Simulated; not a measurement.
# Pd2Co2O4, r2SCAN: a self-consistent calculation at fixed positions

Program: an electronic-structure code (development build), plane waves with its own PAW datasets. The cell is a crystal's, with a point defect. It was generated, and needn't be a real material.

## Input

Lengths are in Å, energies in eV and positions fractional. Keys for the starting density, mixing and convergence are left out.

```yaml
crystal:
  lattice:
    - [4.239849, 2.437101, -0.023707]
    - [-1.408132, 2.428179, 0.003146]
    - [1.385156, 0.803739, 5.852528]
  atoms:
    - { symbol: Pd, position: [0.984641, 0.985424, 0.997525] }
    - { symbol: Co, position: [0.520698, 0.534384, 0.006647] }
    - { symbol: Pd, position: [0.995982, 0.490093, 0.49473] }
    - { symbol: Co, position: [0.514129, 0.991829, 0.51254] }
    - { symbol: O, position: [0.414453, 0.457564, 0.347697] }
    - { symbol: O, position: [0.909364, 0.967189, 0.317954] }
    - { symbol: O, position: [0.097168, 0.000481, 0.666668] }
    - { symbol: O, position: [0.568144, 0.490769, 0.67569] }
kpoints:
  mp_grid: { grid: [4, 6, 3], shift: [0.5, 0.0, 0.0] }
magnetization:
  spin_polarized: false
scf:
  occupations: { method: cold, width: 0.0408 }
  lower_state_search: "off"
hamiltonian:
  pseudopotentials: { kind: paw }
  xc: r2scan
total_charge: -1
basis:
  ecutwfc: 500
```

## Result

- Free energy: -26485.1220 eV per cell, -3310.6403 eV per atom (its zero depends on the PAW datasets)
- Energy extrapolated to zero smearing: -26485.1213 eV per cell
- Valence electrons: 95
- k-points at the start of the run: 36
- Spin: not polarised

Electrons near each atom are the smooth valence density's integral over a sphere (radii in Å: Pd 1.40, Co 1.39, O 0.95). The spheres may overlap, only waves up to 11 Å⁻¹ are summed, and the values aren't ionic charges.

| Atom | Electrons |
|---|---|
| Pd 1 | 17.89 |
| Co 2 | 16.73 |
| Pd 3 | 18.85 |
| Co 4 | 18.69 |
| O 5 | 5.85 |
| O 6 | 5.98 |
| O 7 | 5.94 |
| O 8 | 5.90 |

Long-wave Fourier components of the smooth valence density, as its integral over the cell times exp(-iG·r), in electrons:

| h k l | d, Å | Re | Im |
|---|---|---|---|
| 0 0 1 | 5.860 | -10.4 | 0.47 |
| 1 0 0 | 4.723 | -0.51 | 4.36 |
| 1 0 1 | 4.256 | 1.76 | 0.90 |
| 1 0 -1 | 3.285 | -0.13 | 3.73 |
| 0 0 2 | 2.930 | 38.5 | -1.76 |
| 1 0 2 | 2.842 | -2.61 | 6.79 |
| 0 1 0 | 2.807 | 0.28 | 3.03 |
| 0 1 1 | 2.534 | -2.16 | 5.09 |
| 0 1 -1 | 2.529 | -2.38 | 2.44 |
| 2 0 1 | 2.419 | 7.59 | 0.81 |
| 1 -1 0 | 2.417 | 13.5 | 1.33 |
| 1 1 0 | 2.408 | 10.9 | -0.58 |
| 2 0 0 | 2.362 | 46.4 | -2.15 |
| 1 -1 1 | 2.346 | 38.7 | -1.54 |

This state isn't known to be the ground state.
